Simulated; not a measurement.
# SiAlCH5, a composed functional: a self-consistent calculation at fixed positions

Program: an electronic-structure code (development build), plane waves with its own PAW datasets. The system is an isolated atom, molecule or cluster in a periodic box.

## Input

Lengths are in Å, energies in eV and positions fractional. Keys for the starting density, mixing and convergence are left out.

```yaml
crystal:
  lattice:
    - [13.913634, 0.0, 0.0]
    - [0.0, 11.207022, 0.0]
    - [0.0, 0.0, 11.82871]
  atoms:
    - { symbol: Si, position: [0.518873646, 0.538282342, 0.478802415] }
    - { symbol: Al, position: [0.366746441, 0.507451019, 0.55223807] }
    - { symbol: C, position: [0.619126793, 0.504633499, 0.548938188] }
    - { symbol: H, position: [0.538738237, 0.575236441, 0.362646543] }
    - { symbol: H, position: [0.335884448, 0.382763651, 0.572986791] }
    - { symbol: H, position: [0.308304834, 0.617236349, 0.592486995] }
    - { symbol: H, position: [0.614216389, 0.46827989, 0.637353457] }
    - { symbol: H, position: [0.691695166, 0.527550304, 0.515090498] }
kpoints:
  mp_grid: { grid: [1, 1, 1], shift: [0.0, 0.0, 0.0] }
magnetization:
  spin_polarized: false
scf:
  occupations: { method: fermi_dirac, width: 0.0737 }
  lower_state_search: "off"
hamiltonian:
  pseudopotentials: { kind: paw }
  xc: { exchange: r2scan, correlation: pbesol }
basis:
  ecutwfc: 500
```

## Result

- Free energy: -1514.2042 eV per cell, -189.2755 eV per atom (its zero depends on the PAW datasets)
- Energy extrapolated to zero smearing: -1514.2042 eV per cell
- Valence electrons: 16
- k-points at the start of the run: 1
- Spin: not polarised

Electrons near each atom are the smooth valence density's integral over a sphere (radii in Å: Si 1.40, Al 1.40, C 1.06, H 0.66). The spheres may overlap, only waves up to 11 Å⁻¹ are summed, and the values aren't ionic charges.

| Atom | Electrons |
|---|---|
| Si 1 | 4.17 |
| Al 2 | 2.42 |
| C 3 | 4.25 |
| H 4 | 0.74 |
| H 5 | 0.74 |
| H 6 | 0.71 |
| H 7 | 0.83 |
| H 8 | 0.83 |

Long-wave Fourier components of the smooth valence density, as its integral over the cell times exp(-iG·r), in electrons:

| h k l | d, Å | Re | Im |
|---|---|---|---|
| 1 0 0 | 13.914 | -11.3 | 1.19 |
| 0 0 1 | 11.829 | -13.9 | 2.67 |
| 0 1 0 | 11.207 | -14.2 | 1.52 |
| 1 0 1 | 9.012 | 10.2 | -2.30 |
| 1 0 -1 | 9.012 | 9.38 | 0.02 |
| 1 1 0 | 8.728 | 9.97 | -2.89 |
| 1 -1 0 | 8.728 | 10.3 | -0.48 |
| 0 1 1 | 8.136 | 12.7 | -3.56 |
| 0 1 -1 | 8.136 | 11.9 | 1.07 |
| 1 1 1 | 7.023 | -9.16 | 3.84 |
| 1 1 -1 | 7.023 | -8.00 | 1.25 |
| 1 -1 1 | 7.023 | -8.65 | 1.38 |
| 1 -1 -1 | 7.023 | -9.35 | -0.24 |
| 2 0 0 | 6.957 | 2.19 | -2.93 |

This state isn't known to be the ground state.
